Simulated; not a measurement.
# ReF6Rb2, a composed functional: a self-consistent calculation at fixed positions

Program: an electronic-structure code (development build), plane waves with its own PAW datasets. The cell is a slab in vacuum. It was generated, and needn't be a real material.

## Input

Lengths are in Å, energies in eV and positions fractional. Keys for the starting density, mixing and convergence are left out.

```yaml
crystal:
  lattice:
    - [5.933814, 0.0, 0.0]
    - [-6.5e-05, 4.67132, 0.0]
    - [0.0, 0.0, 18.044411]
  atoms:
    - { symbol: Re, position: [0.878627, 0.05094, 0.062122] }
    - { symbol: F, position: [0.12975, 0.185179, 0.107181] }
    - { symbol: F, position: [0.40448, 0.255968, 0.264422] }
    - { symbol: F, position: [0.656273, 0.259475, 0.116277] }
    - { symbol: F, position: [0.096483, 0.764729, 0.02297] }
    - { symbol: F, position: [0.88653, 0.735384, 0.150361] }
    - { symbol: F, position: [0.653631, 0.787292, 0.023164] }
    - { symbol: Rb, position: [0.93686, 0.298125, 0.251885] }
    - { symbol: Rb, position: [0.387794, 0.711717, 0.1628] }
kpoints:
  mp_grid: { grid: [3, 4, 1], shift: [0.5, 0.5, 0.0] }
magnetization:
  spin_polarized: false
scf:
  occupations: { method: gaussian, width: 0.0363 }
  lower_state_search: "off"
hamiltonian:
  pseudopotentials: { kind: paw }
  xc:
    exchange: { pbe: { weight: 1.0, kappa: 1.035, mu: 0.1861 } }
    correlation: pbe
basis:
  ecutwfc: 420
```

## Result

- Free energy: -22159.2217 eV per cell, -2462.1357 eV per atom (its zero depends on the PAW datasets)
- Energy extrapolated to zero smearing: -22159.2099 eV per cell
- Valence electrons: 75
- k-points at the start of the run: 6
- Spin: not polarised

Electrons near each atom are the smooth valence density's integral over a sphere (radii in Å: Re 1.40, F 0.96, Rb 1.40). The spheres may overlap, only waves up to 11 Å⁻¹ are summed, and the values aren't ionic charges.

| Atom | Electrons |
|---|---|
| Re 1 | 14.04 |
| F 2 | 6.78 |
| F 3 | 6.65 |
| F 4 | 6.73 |
| F 5 | 6.68 |
| F 6 | 6.65 |
| F 7 | 6.68 |
| Rb 8 | 7.45 |
| Rb 9 | 7.47 |

Long-wave Fourier components of the smooth valence density, as its integral over the cell times exp(-iG·r), in electrons:

| h k l | d, Å | Re | Im |
|---|---|---|---|
| 0 0 1 | 18.044 | 45.9 | -45.3 |
| 0 0 2 | 9.022 | 4.45 | -39.2 |
| 0 0 3 | 6.015 | -1.27 | -17.2 |
| 1 0 0 | 5.934 | 11.7 | 9.32 |
| 1 0 1 | 5.637 | 13.7 | 6.10 |
| 1 0 -1 | 5.637 | 8.64 | 14.3 |
| 1 0 2 | 4.958 | 16.1 | 0.19 |
| 1 0 -2 | 4.958 | 0.46 | 16.7 |
| 0 1 0 | 4.671 | 10.6 | -3.09 |
| 0 1 1 | 4.522 | 2.70 | 5.86 |
| 0 1 -1 | 4.522 | 21.8 | 9.41 |
| 0 0 4 | 4.511 | 2.33 | -15.7 |
| 1 0 3 | 4.224 | 12.8 | -7.56 |
| 1 0 -3 | 4.224 | -6.63 | 11.5 |

This state isn't known to be the ground state.
